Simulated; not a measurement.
# Rh4As12, a composed functional: a self-consistent calculation at fixed positions

Program: an electronic-structure code (development build), plane waves with its own PAW datasets. The cell is strained, with displaced atoms. It was generated, and needn't be a real material.

## Input

Lengths are in Å, energies in eV and positions fractional. Keys for the starting density, mixing and convergence are left out.

```yaml
crystal:
  lattice:
    - [-4.164791, 4.316711, 4.437036]
    - [4.063534, -4.227085, 4.246153]
    - [4.349266, 4.41156, -4.34741]
  atoms:
    - { symbol: Rh, position: [0.494909, 0.500665, 0.513727] }
    - { symbol: Rh, position: [0.995544, 0.002699, 0.500473] }
    - { symbol: Rh, position: [0.508308, 0.003274, 0.991499] }
    - { symbol: Rh, position: [0.999807, 0.488233, 0.994092] }
    - { symbol: As, position: [0.48902, 0.152827, 0.350033] }
    - { symbol: As, position: [0.800945, 0.12436, 0.65228] }
    - { symbol: As, position: [0.515588, 0.860742, 0.661002] }
    - { symbol: As, position: [0.218474, 0.855766, 0.354956] }
    - { symbol: As, position: [0.346655, 0.505082, 0.148529] }
    - { symbol: As, position: [0.650239, 0.792064, 0.150029] }
    - { symbol: As, position: [0.641148, 0.502716, 0.853584] }
    - { symbol: As, position: [0.333181, 0.19553, 0.854551] }
    - { symbol: As, position: [0.160392, 0.349707, 0.501283] }
    - { symbol: As, position: [0.156582, 0.657917, 0.798007] }
    - { symbol: As, position: [0.86391, 0.657785, 0.504615] }
    - { symbol: As, position: [0.842038, 0.326153, 0.197121] }
kpoints:
  mp_grid: { grid: [3, 3, 3], shift: [0.0, 0.0, 0.0] }
magnetization:
  spin_polarized: false
scf:
  occupations: { method: methfessel_paxton, width: 0.0211 }
  lower_state_search: "off"
hamiltonian:
  pseudopotentials: { kind: paw }
  xc: { exchange: r2scan, correlation: pbe }
basis:
  ecutwfc: 500
```

## Result

- Free energy: -84033.7737 eV per cell, -5252.1109 eV per atom (its zero depends on the PAW datasets)
- Energy extrapolated to zero smearing: -84033.7737 eV per cell
- Valence electrons: 248
- k-points at the start of the run: 14
- Spin: not polarised

Electrons near each atom are the smooth valence density's integral over a sphere (radii in Å: Rh 1.40, As 1.40). The spheres may overlap, only waves up to 11 Å⁻¹ are summed, and the values aren't ionic charges.

| Atom | Electrons |
|---|---|
| Rh 1 | 16.61 |
| Rh 2 | 16.62 |
| Rh 3 | 16.61 |
| Rh 4 | 16.39 |
| As 5 | 14.14 |
| As 6 | 14.25 |
| As 7 | 14.33 |
| As 8 | 14.10 |
| As 9 | 14.16 |
| As 10 | 14.17 |
| As 11 | 14.14 |
| As 12 | 14.14 |
| As 13 | 14.23 |
| As 14 | 14.09 |
| As 15 | 14.10 |
| As 16 | 14.14 |

Long-wave Fourier components of the smooth valence density, as the integral over the cell of the density times exp(-iG·r), in electrons:

| h k l | d, Å | Re | Im |
|---|---|---|---|
| 1 0 0 | 6.219 | -19.8 | -1.80 |
| 0 0 1 | 6.188 | -17.2 | 3.90 |
| 1 0 -1 | 6.113 | -18.1 | 1.73 |
| 0 1 -1 | 6.087 | -16.8 | -2.53 |
| 0 1 0 | 5.966 | -13.3 | -0.59 |
| 1 -1 0 | 5.925 | -14.1 | 6.13 |
| 1 -1 1 | 4.360 | -37.4 | 3.62 |
| 1 1 -1 | 4.340 | -30.9 | -2.61 |
| 1 -1 -1 | 4.203 | -34.4 | -0.39 |
| 1 0 1 | 3.599 | -16.3 | 1.93 |
| 0 1 -2 | 3.578 | -18.6 | -4.43 |
| 1 1 -2 | 3.558 | -21.8 | 6.65 |
| 2 0 -1 | 3.555 | -20.6 | -8.17 |
| 1 1 0 | 3.549 | -15.1 | 2.31 |

This state isn't known to be the ground state.
